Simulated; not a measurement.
# Pt4Na2Ru4Sc2, a composed functional +U: a self-consistent calculation at fixed positions

Program: an electronic-structure code (development build), plane waves with its own PAW datasets. The cell is a stack of two films. It was generated, and needn't be a real material.

## Input

Lengths are in Å, energies in eV and positions fractional. Keys for the starting density, mixing and convergence are left out.

```yaml
crystal:
  lattice:
    - [5.143311, 0.007524, -0.010232]
    - [2.565139, -4.458758, -0.014916]
    - [-0.018079, 0.019993, 9.08524]
  atoms:
    - { symbol: Pt, position: [0.918116, 0.94962, 0.380329], spin: 0.0 }
    - { symbol: Pt, position: [0.026785, 0.415856, 0.421837], spin: 0.0 }
    - { symbol: Pt, position: [0.805701, 0.764078, 0.147582], spin: 0.0 }
    - { symbol: Pt, position: [0.474362, 0.888801, 0.359063], spin: 0.0 }
    - { symbol: Na, position: [0.432937, 0.477678, 0.218058], spin: 0.0 }
    - { symbol: Na, position: [0.102567, 0.163415, 0.101596], spin: 0.0 }
    - { symbol: Ru, position: [0.590934, 0.801552, 0.886615], spin: 2.0 }
    - { symbol: Ru, position: [0.702057, 0.167173, 0.895058], spin: 2.0 }
    - { symbol: Ru, position: [0.497575, 0.490146, 0.65577], spin: 2.0 }
    - { symbol: Ru, position: [0.231407, 0.678932, 0.925686], spin: 2.0 }
    - { symbol: Sc, position: [0.831656, 0.910365, 0.635798], spin: 0.0 }
    - { symbol: Sc, position: [0.107859, 0.261319, 0.727895], spin: 0.0 }
kpoints:
  mp_grid: { grid: [4, 4, 2], shift: [0.0, 0.0, 0.0] }
magnetization:
  spin_polarized: true
scf:
  occupations: { method: cold, width: 0.0477 }
  lower_state_search: full
hamiltonian:
  pseudopotentials: { kind: paw }
  xc:
    exchange: { pbe: { weight: 1.0, kappa: 1.12, mu: 0.1701 } }
    correlation: pbe
  hubbard:
    projectors: all-electron-ortho-atomic
    sites: [{ species: Ru, l: d, u_eff: 3.73 }]
basis:
  ecutwfc: 420
```

## Result

- Free energy: -80373.9571 eV per cell, -6697.8298 eV per atom (its zero depends on the PAW datasets)
- Energy extrapolated to zero smearing: -80373.9576 eV per cell
- Valence electrons: 176
- k-points at the start of the run: 20
- Spin: collinear
- Total spin moment of the cell: about 1.0 μB

Electrons near each atom are the smooth valence density's integral over a sphere (radii in Å: Pt 1.40, Na 1.40, Ru 1.40, Sc 1.40). The spheres may overlap, only waves up to 11 Å⁻¹ are summed, and the values aren't ionic charges. The spin moments are the program's own, from other spheres that don't overlap.

| Atom | Electrons | Spin moment, μB |
|---|---|---|
| Pt 1 | 17.31 | 0.04 |
| Pt 2 | 17.02 | 0.02 |
| Pt 3 | 17.18 | 0.00 |
| Pt 4 | 17.22 | 0.03 |
| Na 5 | 8.57 | 0.00 |
| Na 6 | 8.55 | 0.01 |
| Ru 7 | 15.68 | 0.11 |
| Ru 8 | 15.55 | 0.35 |
| Ru 9 | 15.05 | 1.33 |
| Ru 10 | 15.34 | -0.88 |
| Sc 11 | 9.92 | -0.04 |
| Sc 12 | 9.55 | -0.04 |

Long-wave Fourier components of the smooth valence density, as its integral over the cell times exp(-iG·r), in electrons:

| h k l | d, Å | Re | Im |
|---|---|---|---|
| 0 0 1 | 9.085 | 0.98 | -3.68 |
| 0 0 2 | 4.543 | -4.17 | 28.9 |
| 0 1 0 | 4.463 | 8.34 | 20.7 |
| 1 0 0 | 4.462 | 1.24 | 16.1 |
| 1 1 0 | 4.451 | -4.13 | 8.51 |
| 0 1 -1 | 4.012 | -9.40 | 17.9 |
| 1 0 -1 | 4.007 | -11.6 | 15.2 |
| 1 1 -1 | 4.006 | 9.76 | -14.6 |
| 1 0 1 | 4.003 | -11.3 | -12.2 |
| 0 1 1 | 3.998 | 13.7 | 0.09 |
| 1 1 1 | 3.988 | 2.36 | 22.0 |
| 0 1 -2 | 3.190 | 11.4 | -15.9 |
| 1 1 -2 | 3.188 | -4.05 | 3.13 |
| 1 0 -2 | 3.185 | 11.8 | 2.49 |

This state isn't known to be the ground state.
